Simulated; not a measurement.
# NBa2H, PBE: a self-consistent calculation at fixed positions

Program: an electronic-structure code (development build), plane waves with its own PAW datasets. The cell matches entry 4030485 of the Crystallography Open Database, at 0.991 times its volume per atom.

## Input

Lengths are in Å, energies in eV and positions fractional. Keys for the starting density, mixing and convergence are left out.

```yaml
crystal:
  lattice:
    - [4.013542, 0.0, 0.0]
    - [-2.006771, 3.475831, 0.0]
    - [0.0, -2.317217, 6.809862]
  atoms:
    - { symbol: "N", position: [0.5, 0.0, 0.5] }
    - { symbol: Ba, position: [0.24004, 0.48008, 0.72012] }
    - { symbol: Ba, position: [0.75996, 0.51992, 0.27988] }
    - { symbol: H, position: [0.0, 0.0, 0.0] }
kpoints:
  mp_grid: { grid: [5, 6, 3], shift: [0.5, 0.5, 0.0] }
magnetization:
  spin_polarized: false
scf:
  occupations: { method: fermi_dirac }
  lower_state_search: "off"
hamiltonian:
  pseudopotentials: { kind: paw }
  xc: pbe
basis:
  ecutwfc: 420
```

## Result

- Free energy: -12300.9880 eV per cell, -3075.2470 eV per atom (its zero depends on the PAW datasets)
- Energy extrapolated to zero smearing: -12300.9875 eV per cell
- Valence electrons: 26
- k-points at the start of the run: 45
- Spin: not polarised

Electrons near each atom are the smooth valence density's integral over a sphere (radii in Å: N 1.02, Ba 1.40, H 0.66). The spheres may overlap, only waves up to 11 Å⁻¹ are summed, and the values aren't ionic charges.

| Atom | Electrons |
|---|---|
| N 1 | 4.65 |
| Ba 2 | 7.43 |
| Ba 3 | 7.43 |
| H 4 | 0.61 |

Long-wave Fourier components of the smooth valence density, as its integral over the cell times exp(-iG·r), in electrons:

| h k l | d, Å | Re | Im |
|---|---|---|---|
| 0 0 1 | 6.810 | -6.87 | 0.00 |
| 0 1 -1 | 3.427 | -2.55 | 0.00 |
| 1 0 0 | 3.427 | -2.55 | 0.00 |
| 1 -1 0 | 3.427 | -2.55 | 0.00 |
| 0 0 2 | 3.405 | -3.09 | 0.00 |
| 0 1 0 | 3.291 | -3.30 | 0.00 |
| 1 0 -1 | 3.291 | -3.30 | 0.00 |
| 1 -1 1 | 3.291 | -3.30 | 0.00 |
| 1 0 1 | 2.873 | 10.5 | 0.00 |
| 1 -1 -1 | 2.873 | 10.5 | 0.00 |
| 0 1 -2 | 2.873 | 10.5 | 0.00 |
| 0 1 1 | 2.647 | -0.79 | 0.00 |
| 1 0 -2 | 2.647 | -0.79 | 0.00 |
| 1 -1 2 | 2.647 | -0.79 | 0.00 |

This state isn't known to be the ground state.
